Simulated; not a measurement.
# H2C2Li2, PBEsol: a self-consistent calculation at fixed positions

Program: an electronic-structure code (development build), plane waves with its own PAW datasets. The cell is a known structure type with other elements put in, at an estimated volume. It was generated, and needn't be a real material.

## Input

Lengths are in Å, energies in eV and positions fractional. Keys for the starting density, mixing and convergence are left out.

```yaml
crystal:
  lattice:
    - [3.520079, 0.0, 0.0]
    - [0.0, 3.520079, 0.0]
    - [0.0, 0.0, 4.302319]
  atoms:
    - { symbol: H, position: [0.0, 0.5, 0.1941] }
    - { symbol: H, position: [0.5, 0.0, 0.8059] }
    - { symbol: C, position: [0.0, 0.5, 0.4072] }
    - { symbol: C, position: [0.5, 0.0, 0.5928] }
    - { symbol: Li, position: [0.0, 0.0, 0.0] }
    - { symbol: Li, position: [0.5, 0.5, 0.0] }
kpoints:
  mp_grid: { grid: [5, 5, 4], shift: [0.0, 0.0, 0.5] }
magnetization:
  spin_polarized: false
scf:
  occupations: { method: fermi_dirac }
  lower_state_search: "off"
hamiltonian:
  pseudopotentials: { kind: paw }
  xc: pbesol
total_charge: -1
basis:
  ecutwfc: 420
```

## Result

- Free energy: -915.5009 eV per cell, -152.5835 eV per atom (its zero depends on the PAW datasets)
- Energy extrapolated to zero smearing: -915.4501 eV per cell
- Valence electrons: 17
- k-points at the start of the run: 12
- Spin: not polarised

Electrons near each atom are the smooth valence density's integral over a sphere (radii in Å: H 0.66, C 1.06, Li 1.40). The spheres may overlap, only waves up to 11 Å⁻¹ are summed, and the values aren't ionic charges.

| Atom | Electrons |
|---|---|
| H 1 | 1.15 |
| H 2 | 1.15 |
| C 3 | 3.80 |
| C 4 | 3.80 |
| Li 5 | 3.03 |
| Li 6 | 3.03 |

Long-wave Fourier components of the smooth valence density, as its integral over the cell times exp(-iG·r), in electrons:

| h k l | d, Å | Re | Im |
|---|---|---|---|
| 0 0 1 | 4.302 | -0.50 | 0.00 |
| 0 1 1 | 2.724 | 0.00 | 3.36 |
| 0 1 -1 | 2.724 | 0.00 | -3.36 |
| 1 0 1 | 2.724 | 0.00 | -3.36 |
| 1 0 -1 | 2.724 | 0.00 | 3.36 |
| 1 1 0 | 2.489 | -1.46 | 0.00 |
| 1 -1 0 | 2.489 | -1.46 | 0.00 |
| 1 1 1 | 2.155 | 5.02 | 0.00 |
| 1 1 -1 | 2.155 | 5.02 | 0.00 |
| 1 -1 1 | 2.155 | 5.02 | 0.00 |
| 1 -1 -1 | 2.155 | 5.02 | 0.00 |
| 0 0 2 | 2.151 | 3.39 | 0.00 |
| 0 1 2 | 1.835 | 0.00 | -1.05 |
| 0 1 -2 | 1.835 | 0.00 | 1.05 |

This state isn't known to be the ground state.
